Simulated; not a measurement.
# InAg2Ce, PBE: a self-consistent calculation at fixed positions

Program: an electronic-structure code (development build), plane waves with its own PAW datasets. The cell is strained, with displaced atoms. It was generated, and needn't be a real material.

## Input

Lengths are in Å, energies in eV and positions fractional. Keys for the starting density, mixing and convergence are left out.

```yaml
crystal:
  lattice:
    - [-0.001805, 3.651345, 3.651262]
    - [3.649924, -0.001429, 3.650886]
    - [3.650128, 3.651174, -0.001634]
  atoms:
    - { symbol: In, position: [0.488561, 0.462842, 0.549992] }
    - { symbol: Ag, position: [0.268168, 0.217918, 0.252119] }
    - { symbol: Ag, position: [0.76987, 0.725857, 0.752621] }
    - { symbol: Ce, position: [0.966304, 0.027273, 0.015055] }
kpoints:
  mp_grid: { grid: [4, 4, 4], shift: [0.0, 0.0, 0.0] }
magnetization:
  spin_polarized: false
scf:
  occupations: { method: fermi_dirac }
  lower_state_search: "off"
hamiltonian:
  pseudopotentials: { kind: paw }
  xc: pbe
basis:
  ecutwfc: 420
```

## Result

- Free energy: -27355.4003 eV per cell, -6838.8501 eV per atom (its zero depends on the PAW datasets)
- Energy extrapolated to zero smearing: -27355.2653 eV per cell
- Valence electrons: 63
- k-points at the start of the run: 36
- Spin: not polarised

Electrons near each atom are the smooth valence density's integral over a sphere (radii in Å: In 1.40, Ag 1.40, Ce 1.40). The spheres may overlap, only waves up to 11 Å⁻¹ are summed, and the values aren't ionic charges.

| Atom | Electrons |
|---|---|
| In 1 | 11.39 |
| Ag 2 | 18.05 |
| Ag 3 | 18.05 |
| Ce 4 | 9.30 |

Long-wave Fourier components of the smooth valence density, as its integral over the cell times exp(-iG·r), in electrons:

| h k l | d, Å | Re | Im |
|---|---|---|---|
| 1 0 0 | 4.217 | -2.53 | 0.80 |
| 0 0 1 | 4.217 | -2.07 | 2.31 |
| 0 1 0 | 4.217 | -1.66 | -3.32 |
| 1 1 1 | 4.215 | -3.54 | -0.34 |
| 1 0 1 | 3.652 | -13.8 | 2.45 |
| 1 1 0 | 3.652 | -14.1 | 1.25 |
| 0 1 1 | 3.651 | -13.6 | -6.93 |
| 0 1 -1 | 2.583 | 30.8 | 7.36 |
| 1 0 -1 | 2.583 | 31.4 | 1.11 |
| 1 -1 0 | 2.583 | 30.8 | -6.31 |
| 2 1 1 | 2.582 | 32.0 | -0.79 |
| 1 1 2 | 2.581 | 31.7 | -1.94 |
| 1 2 1 | 2.581 | 31.3 | 5.53 |
| 1 1 -1 | 2.203 | -1.63 | -2.79 |

This state isn't known to be the ground state.
